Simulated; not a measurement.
# TlAg, a composed functional: a self-consistent calculation at fixed positions

Program: an electronic-structure code (development build), plane waves with its own PAW datasets. The cell is a known structure type with other elements put in, at an estimated volume. It was generated, and needn't be a real material.

## Input

Lengths are in Å, energies in eV and positions fractional. Keys for the starting density, mixing and convergence are left out.

```yaml
crystal:
  lattice:
    - [0.0, 3.032599, 3.032599]
    - [3.032599, 0.0, 3.032599]
    - [3.032599, 3.032599, 0.0]
  atoms:
    - { symbol: Tl, position: [0.0, 0.0, 0.0] }
    - { symbol: Ag, position: [0.25, 0.25, 0.25] }
kpoints:
  mp_grid: { grid: [5, 5, 5], shift: [0.0, 0.0, 0.0] }
magnetization:
  spin_polarized: false
scf:
  occupations: { method: fermi_dirac }
  lower_state_search: "off"
hamiltonian:
  pseudopotentials: { kind: paw }
  xc:
    exchange: { pbe: { weight: 1.0, kappa: 0.585, mu: 0.2693 } }
    correlation: pbe
basis:
  ecutwfc: 420
```

## Result

- Free energy: -19129.7169 eV per cell, -9564.8585 eV per atom (its zero depends on the PAW datasets)
- Energy extrapolated to zero smearing: -19129.6984 eV per cell
- Valence electrons: 32
- k-points at the start of the run: 10
- Spin: not polarised

Electrons near each atom are the smooth valence density's integral over a sphere (radii in Å: Tl 1.40, Ag 1.40). The spheres may overlap, only waves up to 11 Å⁻¹ are summed, and the values aren't ionic charges.

| Atom | Electrons |
|---|---|
| Tl 1 | 11.43 |
| Ag 2 | 18.23 |

Long-wave Fourier components of the smooth valence density, as its integral over the cell times exp(-iG·r), in electrons:

| h k l | d, Å | Re | Im |
|---|---|---|---|
| 0 0 1 | 3.502 | 7.96 | -13.9 |
| 0 1 0 | 3.502 | 7.96 | -13.9 |
| 1 0 0 | 3.502 | 7.96 | -13.9 |
| 1 1 1 | 3.502 | 7.96 | 13.9 |
| 0 1 1 | 3.033 | -5.74 | 0.00 |
| 1 0 1 | 3.033 | -5.74 | 0.00 |
| 1 1 0 | 3.033 | -5.74 | 0.00 |
| 0 1 -1 | 2.144 | 13.5 | 0.00 |
| 1 0 -1 | 2.144 | 13.5 | 0.00 |
| 1 1 2 | 2.144 | 13.5 | 0.00 |
| 1 2 1 | 2.144 | 13.5 | 0.00 |
| 1 -1 0 | 2.144 | 13.5 | 0.00 |
| 2 1 1 | 2.144 | 13.5 | 0.00 |
| 0 1 2 | 1.829 | 3.14 | 7.31 |

This state isn't known to be the ground state.
